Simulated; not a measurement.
# Cd2Te2S6, PBE: a self-consistent calculation at fixed positions

Program: an electronic-structure code (development build), plane waves with its own PAW datasets. The cell is a known structure type with other elements put in, at an estimated volume. It was generated, and needn't be a real material.

## Input

Lengths are in Å, energies in eV and positions fractional. Keys for the starting density, mixing and convergence are left out.

```yaml
crystal:
  lattice:
    - [3.26574, 5.656426, 0.0]
    - [-3.26574, 5.656426, 0.0]
    - [-3.26574, 1.885472, 6.817621]
  atoms:
    - { symbol: Cd, position: [0.3291, 0.3418, 0.9873] }
    - { symbol: Cd, position: [0.67128, 0.65744, 0.01394] }
    - { symbol: Te, position: [0.0567, 0.8866, 0.17] }
    - { symbol: Te, position: [0.9424, 0.1152, 0.8271] }
    - { symbol: S, position: [0.7651, 0.1362, 0.2603] }
    - { symbol: S, position: [0.0987, 0.5048, 0.2603] }
    - { symbol: S, position: [0.3965, 0.8384, 0.2603] }
    - { symbol: S, position: [0.2303, 0.8648, 0.7413] }
    - { symbol: S, position: [0.9049, 0.489, 0.7413] }
    - { symbol: S, position: [0.6061, 0.1636, 0.7413] }
kpoints:
  mp_grid: { grid: [4, 4, 3], shift: [0.0, 0.5, 0.0] }
magnetization:
  spin_polarized: false
scf:
  occupations: { method: gaussian, width: 0.0383 }
  lower_state_search: "off"
hamiltonian:
  pseudopotentials: { kind: paw }
  xc: pbe
basis:
  ecutwfc: 420
```

## Result

- Free energy: -35873.0120 eV per cell, -3587.3012 eV per atom (its zero depends on the PAW datasets)
- Energy extrapolated to zero smearing: -35873.0083 eV per cell
- Valence electrons: 108
- k-points at the start of the run: 24
- Spin: not polarised

Electrons near each atom are the smooth valence density's integral over a sphere (radii in Å: Cd 1.40, Te 1.40, S 1.32). The spheres may overlap, only waves up to 11 Å⁻¹ are summed, and the values aren't ionic charges.

| Atom | Electrons |
|---|---|
| Cd 1 | 18.61 |
| Cd 2 | 18.61 |
| Te 3 | 15.03 |
| Te 4 | 15.13 |
| S 5 | 5.46 |
| S 6 | 5.46 |
| S 7 | 5.46 |
| S 8 | 5.50 |
| S 9 | 5.49 |
| S 10 | 5.50 |

Long-wave Fourier components of the smooth valence density, as its integral over the cell times exp(-iG·r), in electrons:

| h k l | d, Å | Re | Im |
|---|---|---|---|
| 0 0 1 | 6.818 | 47.7 | -0.04 |
| 0 1 1 | 5.452 | 9.23 | 0.10 |
| 1 0 0 | 5.452 | 9.21 | 0.08 |
| 1 1 0 | 5.452 | 9.22 | -0.08 |
| 0 1 0 | 4.950 | 2.03 | -0.37 |
| 1 0 -1 | 4.950 | 2.02 | -0.39 |
| 1 1 1 | 4.950 | 2.02 | 0.39 |
| 1 1 -1 | 3.793 | -10.8 | -0.29 |
| 0 1 2 | 3.793 | -10.8 | 0.30 |
| 1 0 1 | 3.793 | -10.8 | 0.29 |
| 0 0 2 | 3.409 | -1.40 | -0.24 |
| 0 1 -1 | 3.315 | -23.1 | -0.03 |
| 1 0 -2 | 3.315 | -23.1 | -0.03 |
| 1 1 2 | 3.315 | -23.1 | 0.03 |

This state isn't known to be the ground state.
